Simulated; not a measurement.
# Cl8Li6Pt, r2SCAN: a self-consistent calculation at fixed positions

Program: an electronic-structure code (development build), plane waves with its own PAW datasets. The cell is a known structure type with other elements put in, at an estimated volume. It was generated, and needn't be a real material.

## Input

Lengths are in Å, energies in eV and positions fractional. Keys for the starting density, mixing and convergence are left out.

```yaml
crystal:
  lattice:
    - [0.0, 5.173109, 5.173109]
    - [5.173109, 0.0, 5.173109]
    - [5.173109, 5.173109, 0.0]
  atoms:
    - { symbol: Cl, position: [0.757, 0.243, 0.243] }
    - { symbol: Cl, position: [0.243, 0.757, 0.243] }
    - { symbol: Cl, position: [0.243, 0.757, 0.757] }
    - { symbol: Cl, position: [0.757, 0.243, 0.757] }
    - { symbol: Cl, position: [0.243, 0.243, 0.757] }
    - { symbol: Cl, position: [0.757, 0.757, 0.243] }
    - { symbol: Cl, position: [0.25, 0.25, 0.25] }
    - { symbol: Cl, position: [0.75, 0.75, 0.75] }
    - { symbol: Li, position: [0.5, 0.0, 0.0] }
    - { symbol: Li, position: [0.5, 0.0, 0.5] }
    - { symbol: Li, position: [0.0, 0.5, 0.5] }
    - { symbol: Li, position: [0.0, 0.5, 0.0] }
    - { symbol: Li, position: [0.5, 0.5, 0.0] }
    - { symbol: Li, position: [0.0, 0.0, 0.5] }
    - { symbol: Pt, position: [0.0, 0.0, 0.0] }
kpoints:
  mp_grid: { grid: [3, 3, 3], shift: [0.0, 0.0, 0.0] }
magnetization:
  spin_polarized: false
scf:
  occupations: { method: fermi_dirac, width: 0.0714 }
  lower_state_search: "off"
hamiltonian:
  pseudopotentials: { kind: paw }
  xc: r2scan
basis:
  ecutwfc: 500
```

## Result

- Free energy: -22460.7182 eV per cell, -1497.3812 eV per atom (its zero depends on the PAW datasets)
- Energy extrapolated to zero smearing: -22460.6595 eV per cell
- Valence electrons: 92
- k-points at the start of the run: 4
- Spin: not polarised

Electrons near each atom are the smooth valence density's integral over a sphere (radii in Å: Cl 1.28, Li 1.40, Pt 1.40). The spheres may overlap, only waves up to 11 Å⁻¹ are summed, and the values aren't ionic charges.

| Atom | Electrons |
|---|---|
| Cl 1 | 6.26 |
| Cl 2 | 6.26 |
| Cl 3 | 6.26 |
| Cl 4 | 6.26 |
| Cl 5 | 6.26 |
| Cl 6 | 6.26 |
| Cl 7 | 6.28 |
| Cl 8 | 6.28 |
| Li 9 | 2.58 |
| Li 10 | 2.58 |
| Li 11 | 2.58 |
| Li 12 | 2.58 |
| Li 13 | 2.58 |
| Li 14 | 2.58 |
| Pt 15 | 16.82 |

Long-wave Fourier components of the smooth valence density, as its integral over the cell times exp(-iG·r), in electrons:

| h k l | d, Å | Re | Im |
|---|---|---|---|
| 0 0 1 | 5.973 | 17.1 | 0.00 |
| 0 1 0 | 5.973 | 17.1 | 0.00 |
| 1 0 0 | 5.973 | 17.1 | 0.00 |
| 1 1 1 | 5.973 | 17.1 | 0.00 |
| 0 1 1 | 5.173 | 10.3 | 0.00 |
| 1 0 1 | 5.173 | 10.3 | 0.00 |
| 1 1 0 | 5.173 | 10.3 | 0.00 |
| 0 1 -1 | 3.658 | 8.78 | 0.00 |
| 1 0 -1 | 3.658 | 8.78 | 0.00 |
| 1 1 2 | 3.658 | 8.78 | 0.00 |
| 1 2 1 | 3.658 | 8.78 | 0.00 |
| 1 -1 0 | 3.658 | 8.78 | 0.00 |
| 2 1 1 | 3.658 | 8.78 | 0.00 |
| 0 1 2 | 3.119 | 10.9 | 0.00 |

This state isn't known to be the ground state.
